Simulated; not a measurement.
# Rh3Cr3As2, RPBE with spin-orbit coupling: a self-consistent calculation at fixed positions

Program: an electronic-structure code (development build), plane waves with its own PAW datasets. The cell is a crystal's, with a point defect. It was generated, and needn't be a real material.

## Input

Lengths are in Å, energies in eV and positions fractional. Keys for the starting density, mixing and convergence are left out.

```yaml
crystal:
  lattice:
    - [6.271987, 0.011334, 0.012132]
    - [-3.126178, 5.43448, 0.009036]
    - [0.007066, 0.010156, 3.674218]
  atoms:
    - { symbol: Rh, position: [0.257562, 0.987112, 0.004231] }
    - { symbol: Rh, position: [0.727374, 0.725606, 0.992967] }
    - { symbol: Rh, position: [0.991479, 0.257317, 0.002744] }
    - { symbol: Cr, position: [0.589576, 0.003739, 0.507774] }
    - { symbol: Cr, position: [0.404426, 0.408488, 0.49545] }
    - { symbol: Cr, position: [0.006614, 0.595975, 0.494797] }
    - { symbol: As, position: [0.997299, 0.996543, 0.48718] }
    - { symbol: As, position: [0.668095, 0.328816, 0.992414] }
kpoints:
  mp_grid: { grid: [4, 4, 5], shift: [0.0, 0.0, 0.0] }
magnetization:
  noncollinear: true
  spin_orbit: true
scf:
  occupations: { method: methfessel_paxton, width: 0.0648 }
hamiltonian:
  pseudopotentials: { kind: paw_fr }
  xc: rpbe
basis:
  ecutwfc: 420
```

## Result

- Free energy: -39104.9845 eV per cell, -4888.1231 eV per atom (its zero depends on the PAW datasets)
- Energy extrapolated to zero smearing: -39104.9831 eV per cell
- Valence electrons: 123
- k-points at the start of the run: 42
- Spin: spinor wavefunctions, with every site's spin moment under 0.01 μB

Electrons near each atom are the smooth valence density's integral over a sphere (radii in Å: Rh 1.40, Cr 1.40, As 1.40). The spheres may overlap, only waves up to 11 Å⁻¹ are summed, and the values aren't ionic charges.

| Atom | Electrons |
|---|---|
| Rh 1 | 16.43 |
| Rh 2 | 16.44 |
| Rh 3 | 16.50 |
| Cr 4 | 13.18 |
| Cr 5 | 13.11 |
| Cr 6 | 13.14 |
| As 7 | 14.71 |
| As 8 | 14.76 |

Long-wave Fourier components of the smooth valence density, as its integral over the cell times exp(-iG·r), in electrons:

| h k l | d, Å | Re | Im |
|---|---|---|---|
| 1 0 0 | 5.442 | 10.2 | 11.2 |
| 0 1 0 | 5.440 | 10.4 | -10.1 |
| 1 -1 0 | 5.425 | 8.74 | -11.0 |
| 0 0 1 | 3.674 | 5.63 | -0.50 |
| 1 1 0 | 3.144 | -1.53 | -4.88 |
| 2 -1 0 | 3.136 | -5.24 | 4.59 |
| 1 -2 0 | 3.135 | -7.30 | -5.80 |
| 1 0 1 | 3.054 | -1.59 | 7.99 |
| 0 1 1 | 3.053 | -0.21 | -8.79 |
| 1 -1 1 | 3.043 | -0.61 | -9.54 |
| 1 -1 -1 | 3.041 | -0.44 | -7.65 |
| 0 1 -1 | 3.037 | 0.09 | -7.84 |
| 1 0 -1 | 3.037 | 1.56 | 11.5 |
| 2 0 0 | 2.721 | 10.6 | -8.83 |

A later search on this cell and these settings reached a state 320 meV per atom lower, so the state above isn't the ground state.
